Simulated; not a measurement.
# CdMgC2O6, HSE06: a self-consistent calculation at fixed positions

Program: an electronic-structure code (development build), plane waves with its own PAW datasets. The cell matches entry 9000106 of the Crystallography Open Database, at 1.042 times its volume per atom.

## Input

Lengths are in Å, energies in eV and positions fractional. Keys for the starting density, mixing and convergence are left out.

```yaml
crystal:
  lattice:
    - [2.421601, 4.194333, 0.0]
    - [-2.421601, 4.194333, 0.0]
    - [0.0, -2.796222, 5.285924]
  atoms:
    - { symbol: Cd, position: [0.0, 0.0, 0.0] }
    - { symbol: Mg, position: [0.5, 0.5, 0.5] }
    - { symbol: C, position: [0.2435, 0.2435, 0.7305] }
    - { symbol: C, position: [0.7565, 0.7565, 0.2695] }
    - { symbol: O, position: [0.7618, 0.7662, 0.8367] }
    - { symbol: O, position: [0.3087, 0.7618, 0.8367] }
    - { symbol: O, position: [0.7662, 0.3087, 0.8367] }
    - { symbol: O, position: [0.2382, 0.2338, 0.1633] }
    - { symbol: O, position: [0.6913, 0.2382, 0.1633] }
    - { symbol: O, position: [0.2338, 0.6913, 0.1633] }
kpoints:
  mp_grid: { grid: [3, 3, 2], shift: [0, 0, 0] }
magnetization:
  spin_polarized: false
scf:
  occupations: { method: fermi_dirac }
hamiltonian:
  pseudopotentials: { kind: paw }
  xc: hse06
basis:
  ecutwfc: 420
```

## Result

The hybrid ran on the mesh above. Its free energy and density were then corrected to a 5×5×4 mesh, by adding the change that a PBE run showed between the two meshes.

- Free energy: -14045.9585 eV per cell, -1404.5958 eV per atom (its zero depends on the PAW datasets)
- Valence electrons: 74
- k-points at the start of the run: 10
- Spin: not polarised

Electrons near each atom are the smooth valence density's integral over a sphere (radii in Å: Cd 1.40, Mg 1.40, C 1.06, O 0.95). The spheres may overlap, only waves up to 11 Å⁻¹ are summed, and the values aren't ionic charges.

| Atom | Electrons |
|---|---|
| Cd 1 | 22.38 |
| Mg 2 | 9.08 |
| C 3 | 2.67 |
| C 4 | 2.67 |
| O 5 | 5.67 |
| O 6 | 5.67 |
| O 7 | 5.67 |
| O 8 | 5.67 |
| O 9 | 5.67 |
| O 10 | 5.67 |

Long-wave Fourier components of the smooth valence density, as its integral over the cell times exp(-iG·r), in electrons:

| h k l | d, Å | Re | Im |
|---|---|---|---|
| 0 0 1 | 5.286 | 24.9 | 0.00 |
| 1 1 -1 | 4.055 | 5.94 | 0.00 |
| 0 1 0 | 4.055 | 5.94 | 0.00 |
| 1 0 0 | 4.055 | 5.94 | 0.00 |
| 0 1 -1 | 3.708 | 25.7 | 0.00 |
| 1 0 -1 | 3.708 | 25.7 | 0.00 |
| 1 1 0 | 3.708 | 25.7 | 0.00 |
| 1 1 -2 | 2.881 | 14.6 | 0.00 |
| 0 1 1 | 2.881 | 14.6 | 0.00 |
| 1 0 1 | 2.881 | 14.6 | 0.00 |
| 0 0 2 | 2.643 | 4.06 | 0.00 |
| 0 1 -2 | 2.530 | 13.6 | 0.00 |
| 1 0 -2 | 2.530 | 13.6 | 0.00 |
| 1 1 1 | 2.530 | 13.6 | 0.00 |

This state isn't known to be the ground state.
